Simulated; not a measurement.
# V2Yb2O8, r2SCAN: a self-consistent calculation at fixed positions

Program: an electronic-structure code (development build), plane waves with its own PAW datasets. The cell is a known structure type with other elements put in, at an estimated volume. It was generated, and needn't be a real material.

## Input

Lengths are in Å, energies in eV and positions fractional. Keys for the starting density, mixing and convergence are left out.

```yaml
crystal:
  lattice:
    - [-3.474162, 3.474162, 3.141869]
    - [3.474162, -3.474162, 3.141869]
    - [3.474162, 3.474162, -3.141869]
  atoms:
    - { symbol: V, position: [0.625, 0.375, 0.25], spin: 2.0 }
    - { symbol: V, position: [0.375, 0.625, 0.75], spin: 2.0 }
    - { symbol: Yb, position: [0.125, 0.875, 0.25], spin: -1.0 }
    - { symbol: Yb, position: [0.875, 0.125, 0.75], spin: -1.0 }
    - { symbol: O, position: [0.8038, 0.7467, 0.4429] }
    - { symbol: O, position: [0.7467, 0.8038, 0.9429] }
    - { symbol: O, position: [0.8038, 0.3609, 0.0571] }
    - { symbol: O, position: [0.3609, 0.8038, 0.5571] }
    - { symbol: O, position: [0.1962, 0.6391, 0.9429] }
    - { symbol: O, position: [0.2533, 0.1962, 0.0571] }
    - { symbol: O, position: [0.1962, 0.2533, 0.5571] }
    - { symbol: O, position: [0.6391, 0.1962, 0.4429] }
kpoints:
  mp_grid: { grid: [4, 4, 4], shift: [0.0, 0.0, 0.0] }
magnetization:
  spin_polarized: true
scf:
  occupations: { method: fermi_dirac }
hamiltonian:
  pseudopotentials: { kind: paw }
  xc: r2scan
basis:
  ecutwfc: 500
```

## Result

- Free energy: -38010.1090 eV per cell, -3167.5091 eV per atom (its zero depends on the PAW datasets)
- Energy extrapolated to zero smearing: -38010.1015 eV per cell
- Valence electrons: 122
- k-points at the start of the run: 36 (the crystal's symmetry wasn't imposed)
- Spin: collinear
- Total spin moment of the cell: about -2.0 μB

Electrons near each atom are the smooth valence density's integral over a sphere (radii in Å: V 1.40, Yb 1.40, O 0.95). The spheres may overlap, only waves up to 11 Å⁻¹ are summed, and the values aren't ionic charges. The spin moments are the program's own, from other spheres that don't overlap.

| Atom | Electrons | Spin moment, μB |
|---|---|---|
| V 1 | 14.29 | 0.00 |
| V 2 | 14.29 | 0.00 |
| Yb 3 | 22.09 | -0.96 |
| Yb 4 | 22.09 | -0.96 |
| O 5 | 5.76 | -0.01 |
| O 6 | 5.76 | -0.01 |
| O 7 | 5.76 | -0.01 |
| O 8 | 5.76 | -0.01 |
| O 9 | 5.76 | -0.01 |
| O 10 | 5.76 | -0.01 |
| O 11 | 5.76 | -0.01 |
| O 12 | 5.76 | -0.01 |

Long-wave Fourier components of the smooth valence density, as its integral over the cell times exp(-iG·r), in electrons:

| h k l | d, Å | Re | Im |
|---|---|---|---|
| 0 1 0 | 4.661 | 13.4 | 0.00 |
| 0 1 -1 | 4.661 | -13.4 | 0.00 |
| 1 0 0 | 4.661 | 13.4 | 0.00 |
| 1 0 -1 | 4.661 | 13.4 | 0.00 |
| 1 -1 1 | 3.474 | -57.7 | 0.00 |
| 1 -1 -1 | 3.474 | 57.7 | 0.00 |
| 0 1 1 | 2.785 | 1.10 | 0.00 |
| 0 1 -2 | 2.785 | -1.10 | 0.00 |
| 1 0 1 | 2.785 | -1.10 | 0.00 |
| 1 0 -2 | 2.785 | -1.10 | 0.00 |
| 1 -2 0 | 2.785 | -1.10 | 0.00 |
| 1 -2 1 | 2.785 | -1.10 | 0.00 |
| 2 -1 0 | 2.785 | -1.10 | 0.00 |
| 2 -1 -1 | 2.785 | 1.10 | 0.00 |

This state isn't known to be the ground state.
